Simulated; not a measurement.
# Ti3MnN, HSE06: a self-consistent calculation at fixed positions

Program: an electronic-structure code (development build), plane waves with its own PAW datasets. The cell is a known structure type with other elements put in, at an estimated volume. It was generated, and needn't be a real material.

## Input

Lengths are in Å, energies in eV and positions fractional. Keys for the starting density, mixing and convergence are left out.

```yaml
crystal:
  lattice:
    - [3.95115498, 0.0, 0.0]
    - [0.0, 3.95115498, 0.0]
    - [0.0, 0.0, 3.95115498]
  atoms:
    - { symbol: Ti, position: [0.0, 0.5, 0.5], spin: 1.0 }
    - { symbol: Ti, position: [0.5, 0.0, 0.5], spin: 1.0 }
    - { symbol: Ti, position: [0.5, 0.5, 0.0], spin: 1.0 }
    - { symbol: Mn, position: [0.0, 0.0, 0.0], spin: 4.5 }
    - { symbol: "N", position: [0.5, 0.5, 0.5] }
kpoints:
  mp_grid: { grid: [5, 5, 5], shift: [0, 0, 0] }
magnetization:
  spin_polarized: true
scf:
  occupations: { method: fermi_dirac, width: 0.1361 }
hamiltonian:
  pseudopotentials: { kind: paw }
  xc: hse06
basis:
  ecutwfc: 420
```

## Result

- Free energy: -11782.4910 eV per cell, -2356.4982 eV per atom (its zero depends on the PAW datasets)
- Energy extrapolated to zero smearing: -11782.4300 eV per cell
- Valence electrons: 56
- k-points at the start of the run: 10
- Spin: collinear
- Total spin moment of the cell: about 2.7 μB

Electrons near each atom are the smooth valence density's integral over a sphere (radii in Å: Ti 1.40, Mn 1.40, N 1.02). The spheres may overlap, only waves up to 11 Å⁻¹ are summed, and the values aren't ionic charges. The spin moments are the program's own, from other spheres that don't overlap.

| Atom | Electrons | Spin moment, μB |
|---|---|---|
| Ti 1 | 11.58 | -0.24 |
| Ti 2 | 11.58 | -0.24 |
| Ti 3 | 11.58 | -0.24 |
| Mn 4 | 14.52 | 3.88 |
| N 5 | 5.37 | 0.04 |

Long-wave Fourier components of the smooth valence density, as its integral over the cell times exp(-iG·r), in electrons:

| h k l | d, Å | Re | Im |
|---|---|---|---|
| 0 0 1 | 3.951 | -0.80 | 0.00 |
| 0 1 0 | 3.951 | -0.80 | 0.00 |
| 1 0 0 | 3.951 | -0.80 | 0.00 |
| 0 1 1 | 2.794 | 6.26 | 0.00 |
| 0 1 -1 | 2.794 | 6.26 | 0.00 |
| 1 0 1 | 2.794 | 6.26 | 0.00 |
| 1 0 -1 | 2.794 | 6.26 | 0.00 |
| 1 1 0 | 2.794 | 6.26 | 0.00 |
| 1 -1 0 | 2.794 | 6.26 | 0.00 |
| 1 1 1 | 2.281 | 22.5 | 0.00 |
| 1 1 -1 | 2.281 | 22.5 | 0.00 |
| 1 -1 1 | 2.281 | 22.5 | 0.00 |
| 1 -1 -1 | 2.281 | 22.5 | 0.00 |
| 0 0 2 | 1.976 | 23.5 | 0.00 |

This state isn't known to be the ground state. A hybrid can settle in a wrong state on a partly filled d or f shell, so these values are doubtful.
